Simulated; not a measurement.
# F6NaBiCs2, PBE: a self-consistent calculation at fixed positions

Program: an electronic-structure code (development build), plane waves with its own PAW datasets. The cell matches entry 1525828 of the Crystallography Open Database, at 1.038 times its volume per atom.

## Input

Lengths are in Å, energies in eV and positions fractional. Keys for the starting density, mixing and convergence are left out.

```yaml
crystal:
  lattice:
    - [0.0, 4.652463, 4.652463]
    - [4.652463, 0.0, 4.652463]
    - [4.652463, 4.652463, 0.0]
  atoms:
    - { symbol: F, position: [0.76, 0.24, 0.24] }
    - { symbol: F, position: [0.24, 0.76, 0.24] }
    - { symbol: F, position: [0.24, 0.76, 0.76] }
    - { symbol: F, position: [0.76, 0.24, 0.76] }
    - { symbol: F, position: [0.24, 0.24, 0.76] }
    - { symbol: F, position: [0.76, 0.76, 0.24] }
    - { symbol: Na, position: [0.5, 0.5, 0.5] }
    - { symbol: Bi, position: [0.0, 0.0, 0.0] }
    - { symbol: Cs, position: [0.25, 0.25, 0.25] }
    - { symbol: Cs, position: [0.75, 0.75, 0.75] }
kpoints:
  mp_grid: { grid: [4, 4, 4], shift: [0.0, 0.0, 0.0] }
magnetization:
  spin_polarized: false
scf:
  occupations: { method: fermi_dirac }
  lower_state_search: "off"
hamiltonian:
  pseudopotentials: { kind: paw }
  xc: pbe
basis:
  ecutwfc: 420
```

## Result

- Free energy: -30084.5384 eV per cell, -3008.4538 eV per atom (its zero depends on the PAW datasets)
- Energy extrapolated to zero smearing: -30084.5384 eV per cell
- Valence electrons: 84
- k-points at the start of the run: 8
- Spin: not polarised

Electrons near each atom are the smooth valence density's integral over a sphere (radii in Å: F 0.96, Na 1.40, Bi 1.40, Cs 1.40). The spheres may overlap, only waves up to 11 Å⁻¹ are summed, and the values aren't ionic charges.

| Atom | Electrons |
|---|---|
| F 1 | 6.69 |
| F 2 | 6.69 |
| F 3 | 6.69 |
| F 4 | 6.69 |
| F 5 | 6.69 |
| F 6 | 6.69 |
| Na 7 | 8.26 |
| Bi 8 | 12.71 |
| Cs 9 | 6.69 |
| Cs 10 | 6.69 |

Long-wave Fourier components of the smooth valence density, as its integral over the cell times exp(-iG·r), in electrons:

| h k l | d, Å | Re | Im |
|---|---|---|---|
| 0 0 1 | 5.372 | 6.23 | 0.00 |
| 0 1 0 | 5.372 | 6.23 | 0.00 |
| 1 0 0 | 5.372 | 6.23 | 0.00 |
| 1 1 1 | 5.372 | 6.23 | 0.00 |
| 0 1 1 | 4.652 | 20.6 | 0.00 |
| 1 0 1 | 4.652 | 20.6 | 0.00 |
| 1 1 0 | 4.652 | 20.6 | 0.00 |
| 1 2 1 | 3.290 | 11.1 | 0.00 |
| 2 1 1 | 3.290 | 11.1 | 0.00 |
| 0 1 -1 | 3.290 | 11.1 | 0.00 |
| 1 0 -1 | 3.290 | 11.1 | 0.00 |
| 1 1 2 | 3.290 | 11.1 | 0.00 |
| 1 -1 0 | 3.290 | 11.1 | 0.00 |
| 0 1 2 | 2.805 | 0.19 | 0.00 |

This state isn't known to be the ground state.
